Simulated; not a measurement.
# AuKF3, B3LYP: a self-consistent calculation at fixed positions

Program: an electronic-structure code (development build), plane waves with its own PAW datasets. The cell is a known structure type with other elements put in, at an estimated volume. It was generated, and needn't be a real material.

## Input

Lengths are in Å, energies in eV and positions fractional. Keys for the starting density, mixing and convergence are left out.

```yaml
crystal:
  lattice:
    - [4.223752, 0.0, 0.0]
    - [0.0, 4.223752, 0.0]
    - [0.0, 0.0, 4.223752]
  atoms:
    - { symbol: Au, position: [0.0, 0.0, 0.0] }
    - { symbol: K, position: [0.5, 0.5, 0.5] }
    - { symbol: F, position: [0.5, 0.0, 0.0] }
    - { symbol: F, position: [0.0, 0.5, 0.0] }
    - { symbol: F, position: [0.0, 0.0, 0.5] }
kpoints:
  mp_grid: { grid: [3, 3, 3], shift: [0, 0, 0] }
magnetization:
  spin_polarized: false
scf:
  occupations: { method: gaussian, width: 0.0484 }
hamiltonian:
  pseudopotentials: { kind: paw }
  xc: b3lyp
basis:
  ecutwfc: 420
```

## Result

The hybrid ran on the mesh above. Its free energy and density were then corrected to a 4×4×4 mesh, by adding the change that a BLYP run showed between the two meshes.

- Free energy: -17139.3122 eV per cell, -3427.8624 eV per atom (its zero depends on the PAW datasets)
- Valence electrons: 49
- k-points at the start of the run: 4
- Spin: not polarised

Electrons near each atom are the smooth valence density's integral over a sphere (radii in Å: Au 1.40, K 1.40, F 0.96). The spheres may overlap, only waves up to 11 Å⁻¹ are summed, and the values aren't ionic charges.

| Atom | Electrons |
|---|---|
| Au 1 | 17.98 |
| K 2 | 7.79 |
| F 3 | 6.74 |
| F 4 | 6.74 |
| F 5 | 6.74 |

Long-wave Fourier components of the smooth valence density, as its integral over the cell times exp(-iG·r), in electrons:

| h k l | d, Å | Re | Im |
|---|---|---|---|
| 0 0 1 | 4.224 | 14.4 | 0.00 |
| 0 1 0 | 4.224 | 14.4 | 0.00 |
| 1 0 0 | 4.224 | 14.4 | 0.00 |
| 0 1 1 | 2.987 | 11.2 | 0.00 |
| 0 1 -1 | 2.987 | 11.2 | 0.00 |
| 1 0 1 | 2.987 | 11.2 | 0.00 |
| 1 0 -1 | 2.987 | 11.2 | 0.00 |
| 1 1 0 | 2.987 | 11.2 | 0.00 |
| 1 -1 0 | 2.987 | 11.2 | 0.00 |
| 1 1 1 | 2.439 | -8.95 | 0.00 |
| 1 1 -1 | 2.439 | -8.95 | 0.00 |
| 1 -1 1 | 2.439 | -8.95 | 0.00 |
| 1 -1 -1 | 2.439 | -8.95 | 0.00 |
| 0 0 2 | 2.112 | 23.7 | 0.00 |

This state isn't known to be the ground state.
